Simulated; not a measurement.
# Zr2Cr2O8, r2SCAN: a self-consistent calculation at fixed positions

Program: an electronic-structure code (development build), plane waves with its own PAW datasets. The cell is a known structure type with other elements put in, at an estimated volume. It was generated, and needn't be a real material.

## Input

Lengths are in Å, energies in eV and positions fractional. Keys for the starting density, mixing and convergence are left out.

```yaml
crystal:
  lattice:
    - [-3.404952, 3.404952, 2.992738]
    - [3.404952, -3.404952, 2.992738]
    - [3.404952, 3.404952, -2.992738]
  atoms:
    - { symbol: Zr, position: [0.0, 0.0, 0.0] }
    - { symbol: Zr, position: [0.75, 0.25, 0.5] }
    - { symbol: Cr, position: [0.5, 0.5, 0.0] }
    - { symbol: Cr, position: [0.25, 0.75, 0.5] }
    - { symbol: O, position: [0.514, 0.332, 0.182] }
    - { symbol: O, position: [0.082, 0.4, 0.318] }
    - { symbol: O, position: [0.15, 0.332, 0.818] }
    - { symbol: O, position: [0.082, 0.764, 0.682] }
    - { symbol: O, position: [0.236, 0.918, 0.318] }
    - { symbol: O, position: [0.668, 0.486, 0.818] }
    - { symbol: O, position: [0.6, 0.918, 0.682] }
    - { symbol: O, position: [0.668, 0.85, 0.182] }
kpoints:
  mp_grid: { grid: [4, 4, 4], shift: [0.5, 0.5, 0.5] }
magnetization:
  spin_polarized: false
scf:
  occupations: { method: fermi_dirac }
  lower_state_search: "off"
hamiltonian:
  pseudopotentials: { kind: paw }
  xc: r2scan
basis:
  ecutwfc: 500
```

## Result

- Free energy: -19711.5466 eV per cell, -1642.6289 eV per atom (its zero depends on the PAW datasets)
- Energy extrapolated to zero smearing: -19711.3604 eV per cell
- Valence electrons: 100
- k-points at the start of the run: 11
- Spin: not polarised

Electrons near each atom are the smooth valence density's integral over a sphere (radii in Å: Zr 1.40, Cr 1.40, O 0.95). The spheres may overlap, only waves up to 11 Å⁻¹ are summed, and the values aren't ionic charges.

| Atom | Electrons |
|---|---|
| Zr 1 | 9.92 |
| Zr 2 | 9.92 |
| Cr 3 | 17.92 |
| Cr 4 | 17.92 |
| O 5 | 5.91 |
| O 6 | 5.91 |
| O 7 | 5.91 |
| O 8 | 5.91 |
| O 9 | 5.91 |
| O 10 | 5.91 |
| O 11 | 5.91 |
| O 12 | 5.91 |

Long-wave Fourier components of the smooth valence density, as its integral over the cell times exp(-iG·r), in electrons:

| h k l | d, Å | Re | Im |
|---|---|---|---|
| 0 1 0 | 4.496 | -5.06 | 5.06 |
| 0 1 -1 | 4.496 | -5.06 | -5.06 |
| 1 0 0 | 4.496 | -5.06 | -5.06 |
| 1 0 -1 | 4.496 | -5.06 | 5.06 |
| 1 -1 1 | 3.405 | 39.6 | 0.00 |
| 1 -1 -1 | 3.405 | 39.6 | 0.00 |
| 0 1 1 | 2.714 | -10.3 | -10.3 |
| 0 1 -2 | 2.714 | -10.3 | 10.3 |
| 1 0 1 | 2.714 | -10.3 | 10.3 |
| 1 0 -2 | 2.714 | -10.3 | -10.3 |
| 1 -2 0 | 2.714 | -10.3 | 10.3 |
| 1 -2 1 | 2.714 | -10.3 | -10.3 |
| 2 -1 0 | 2.714 | -10.3 | 10.3 |
| 2 -1 -1 | 2.714 | -10.3 | -10.3 |

This state isn't known to be the ground state.
